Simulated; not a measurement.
# Ge2EuNi2, PBE: a self-consistent calculation at fixed positions

Program: an electronic-structure code (development build), plane waves with its own PAW datasets. The cell is a known structure type with other elements put in, then strained and with its atoms displaced. It was generated, and needn't be a real material.

## Input

Lengths are in Å, energies in eV and positions fractional. Keys for the starting density, mixing and convergence are left out.

```yaml
crystal:
  lattice:
    - [0.001014, 4.261511, -0.003617]
    - [4.261927, 0.001014, -0.004284]
    - [2.136385, 2.135412, -4.887157]
  atoms:
    - { symbol: Ge, position: [0.345657, 0.392325, 0.226297] }
    - { symbol: Ge, position: [0.627045, 0.543838, 0.78383] }
    - { symbol: Eu, position: [0.962018, 0.98714, 0.977916] }
    - { symbol: Ni, position: [0.809453, 0.237907, 0.446202] }
    - { symbol: Ni, position: [0.219022, 0.749541, 0.518608] }
kpoints:
  mp_grid: { grid: [5, 5, 4], shift: [0.5, 0.5, 0.5] }
magnetization:
  spin_polarized: false
scf:
  occupations: { method: fermi_dirac }
  lower_state_search: "off"
hamiltonian:
  pseudopotentials: { kind: paw }
  xc: pbe
basis:
  ecutwfc: 420
```

## Result

- Free energy: -29030.9509 eV per cell, -5806.1902 eV per atom (its zero depends on the PAW datasets)
- Energy extrapolated to zero smearing: -29030.4949 eV per cell
- Valence electrons: 81
- k-points at the start of the run: 50
- Spin: not polarised

Electrons near each atom are the smooth valence density's integral over a sphere (radii in Å: Ge 1.40, Eu 1.40, Ni 1.38). The spheres may overlap, only waves up to 11 Å⁻¹ are summed, and the values aren't ionic charges.

| Atom | Electrons |
|---|---|
| Ge 1 | 13.47 |
| Ge 2 | 13.26 |
| Eu 3 | 14.75 |
| Ni 4 | 17.70 |
| Ni 5 | 17.56 |

Long-wave Fourier components of the smooth valence density, as its integral over the cell times exp(-iG·r), in electrons:

| h k l | d, Å | Re | Im |
|---|---|---|---|
| 0 0 1 | 4.883 | -13.7 | -1.75 |
| 0 1 1 | 3.909 | -9.67 | -0.90 |
| 1 0 1 | 3.908 | -10.1 | 3.27 |
| 1 0 0 | 3.903 | 5.98 | 0.84 |
| 0 1 0 | 3.903 | -6.43 | -2.92 |
| 1 1 1 | 3.014 | 0.11 | 7.53 |
| 1 -1 0 | 3.013 | 1.47 | 2.83 |
| 0 1 2 | 2.590 | 31.0 | 7.58 |
| 1 0 2 | 2.589 | 8.53 | 3.67 |
| 1 0 -1 | 2.585 | 7.41 | 4.65 |
| 0 1 -1 | 2.585 | 18.0 | 0.35 |
| 1 1 2 | 2.568 | 33.5 | 9.34 |
| 1 -1 -1 | 2.564 | 24.9 | -4.57 |
| 1 -1 1 | 2.564 | 42.3 | 0.48 |

This state isn't known to be the ground state.
